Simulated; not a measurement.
# Dy2H4Cs2, PBE: a self-consistent calculation at fixed positions

Program: an electronic-structure code (development build), plane waves with its own PAW datasets. The cell is a known structure type with other elements put in, at an estimated volume. It was generated, and needn't be a real material.

## Input

Lengths are in Å, energies in eV and positions fractional. Keys for the starting density, mixing and convergence are left out.

```yaml
crystal:
  lattice:
    - [0.0, 6.43900481, 0.0]
    - [-1.85878231, 1.07316681, 6.98492874]
    - [1.85878231, 1.07316681, 6.98492874]
  atoms:
    - { symbol: Dy, position: [0.25, 0.25, 0.25] }
    - { symbol: Dy, position: [0.75, 0.75, 0.75] }
    - { symbol: H, position: [0.3844, 0.8468, 0.8468] }
    - { symbol: H, position: [0.8844, 0.3468, 0.3468] }
    - { symbol: H, position: [0.1156, 0.6532, 0.6532] }
    - { symbol: H, position: [0.6156, 0.1532, 0.1532] }
    - { symbol: Cs, position: [0.0, 0.0, 0.0] }
    - { symbol: Cs, position: [0.5, 0.5, 0.5] }
kpoints:
  mp_grid: { grid: [3, 5, 5], shift: [0.5, 0.5, 0.5] }
magnetization:
  spin_polarized: true
scf:
  occupations: { method: fermi_dirac }
hamiltonian:
  pseudopotentials: { kind: paw }
  xc: pbe
basis:
  ecutwfc: 420
```

## Result

- Free energy: -32616.5129 eV per cell, -4077.0641 eV per atom (its zero depends on the PAW datasets)
- Energy extrapolated to zero smearing: -32616.3317 eV per cell
- Valence electrons: 62
- k-points at the start of the run: 38 (the crystal's symmetry wasn't imposed)
- Spin: collinear
- Total spin moment of the cell: about 10.2 μB

Electrons near each atom are the smooth valence density's integral over a sphere (radii in Å: Dy 1.40, H 0.66, Cs 1.40). The spheres may overlap, only waves up to 11 Å⁻¹ are summed, and the values aren't ionic charges. The spin moments are the program's own, from other spheres that don't overlap.

| Atom | Electrons | Spin moment, μB |
|---|---|---|
| Dy 1 | 17.79 | 4.54 |
| Dy 2 | 17.79 | 4.54 |
| H 3 | 0.61 | 0.00 |
| H 4 | 0.61 | 0.00 |
| H 5 | 0.61 | 0.00 |
| H 6 | 0.61 | 0.00 |
| Cs 7 | 6.73 | 0.04 |
| Cs 8 | 6.73 | 0.04 |

Long-wave Fourier components of the smooth valence density, as its integral over the cell times exp(-iG·r), in electrons:

| h k l | d, Å | Re | Im |
|---|---|---|---|
| 0 1 1 | 6.985 | -23.2 | 0.00 |
| 0 2 2 | 3.493 | 33.0 | 0.00 |
| 1 0 1 | 3.182 | -19.1 | 0.00 |
| 1 1 0 | 3.182 | -19.1 | 0.00 |
| 2 0 0 | 3.182 | -19.1 | 0.00 |
| 1 0 -1 | 3.078 | 28.9 | 0.00 |
| 1 -1 0 | 3.078 | 28.9 | 0.00 |
| 2 1 1 | 3.078 | 28.9 | 0.00 |
| 1 1 2 | 2.743 | 31.0 | 0.00 |
| 1 2 1 | 2.743 | 31.0 | 0.00 |
| 2 -1 -1 | 2.743 | 31.0 | 0.00 |
| 1 -2 -1 | 2.553 | -17.0 | 0.00 |
| 1 -1 -2 | 2.553 | -17.0 | 0.00 |
| 2 2 2 | 2.553 | -17.0 | 0.00 |

This state isn't known to be the ground state. An open f shell has many self-consistent states, and a run often ends in a higher one.
